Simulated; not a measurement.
# DyBrBi2O4F, PBE: a self-consistent calculation at fixed positions

Program: an electronic-structure code (development build), plane waves with its own PAW datasets. The cell is a crystal's, with a point defect. It was generated, and needn't be a real material.

## Input

Lengths are in Å, energies in eV and positions fractional. Keys for the starting density, mixing and convergence are left out.

```yaml
crystal:
  lattice:
    - [3.924837, -0.005319, 0.004828]
    - [-0.005319, 3.94488, -0.049717]
    - [0.011401, -0.117399, 9.20064]
  atoms:
    - { symbol: Dy, position: [0.021078, 0.005788, 0.000533] }
    - { symbol: Br, position: [0.997835, 0.000697, 0.490829] }
    - { symbol: Bi, position: [0.512193, 0.488777, 0.737853] }
    - { symbol: Bi, position: [0.527275, 0.479138, 0.264052] }
    - { symbol: O, position: [0.458007, 0.055442, 0.853184] }
    - { symbol: O, position: [0.977379, 0.493503, 0.850162] }
    - { symbol: O, position: [0.544816, 0.023824, 0.147607] }
    - { symbol: O, position: [0.020695, 0.508894, 0.150784] }
    - { symbol: F, position: [0.086654, 0.053717, 0.706654] }
kpoints:
  mp_grid: { grid: [5, 5, 2], shift: [0.5, 0.0, 0.5] }
magnetization:
  spin_polarized: false
scf:
  occupations: { method: fermi_dirac }
  lower_state_search: "off"
hamiltonian:
  pseudopotentials: { kind: paw }
  xc: pbe
basis:
  ecutwfc: 420
```

## Result

- Free energy: -41256.2409 eV per cell, -4584.0268 eV per atom (its zero depends on the PAW datasets)
- Energy extrapolated to zero smearing: -41255.8737 eV per cell
- Valence electrons: 88
- k-points at the start of the run: 25
- Spin: not polarised

Electrons near each atom are the smooth valence density's integral over a sphere (radii in Å: Dy 1.40, Br 1.40, Bi 1.40, O 0.95, F 0.96). The spheres may overlap, only waves up to 11 Å⁻¹ are summed, and the values aren't ionic charges.

| Atom | Electrons |
|---|---|
| Dy 1 | 17.93 |
| Br 2 | 6.13 |
| Bi 3 | 12.85 |
| Bi 4 | 12.79 |
| O 5 | 5.72 |
| O 6 | 5.71 |
| O 7 | 5.70 |
| O 8 | 5.68 |
| F 9 | 6.72 |

Long-wave Fourier components of the smooth valence density, as its integral over the cell times exp(-iG·r), in electrons:

| h k l | d, Å | Re | Im |
|---|---|---|---|
| 0 0 1 | 9.198 | 22.2 | 6.11 |
| 0 0 2 | 4.599 | -12.5 | -2.46 |
| 0 1 0 | 3.944 | 4.74 | -6.93 |
| 1 0 0 | 3.925 | 4.86 | -2.42 |
| 0 1 -1 | 3.659 | 8.10 | -6.10 |
| 1 0 1 | 3.613 | 15.5 | 3.23 |
| 1 0 -1 | 3.607 | 5.79 | -5.64 |
| 0 1 1 | 3.592 | 12.9 | 3.47 |
| 0 0 3 | 3.066 | 0.61 | -4.41 |
| 0 1 -2 | 3.032 | 26.7 | 5.93 |
| 1 0 2 | 2.989 | 25.7 | -3.44 |
| 1 0 -2 | 2.982 | 26.6 | 1.16 |
| 0 1 2 | 2.957 | 26.9 | 0.30 |
| 1 -1 0 | 2.786 | 17.1 | -7.36 |

This state isn't known to be the ground state.
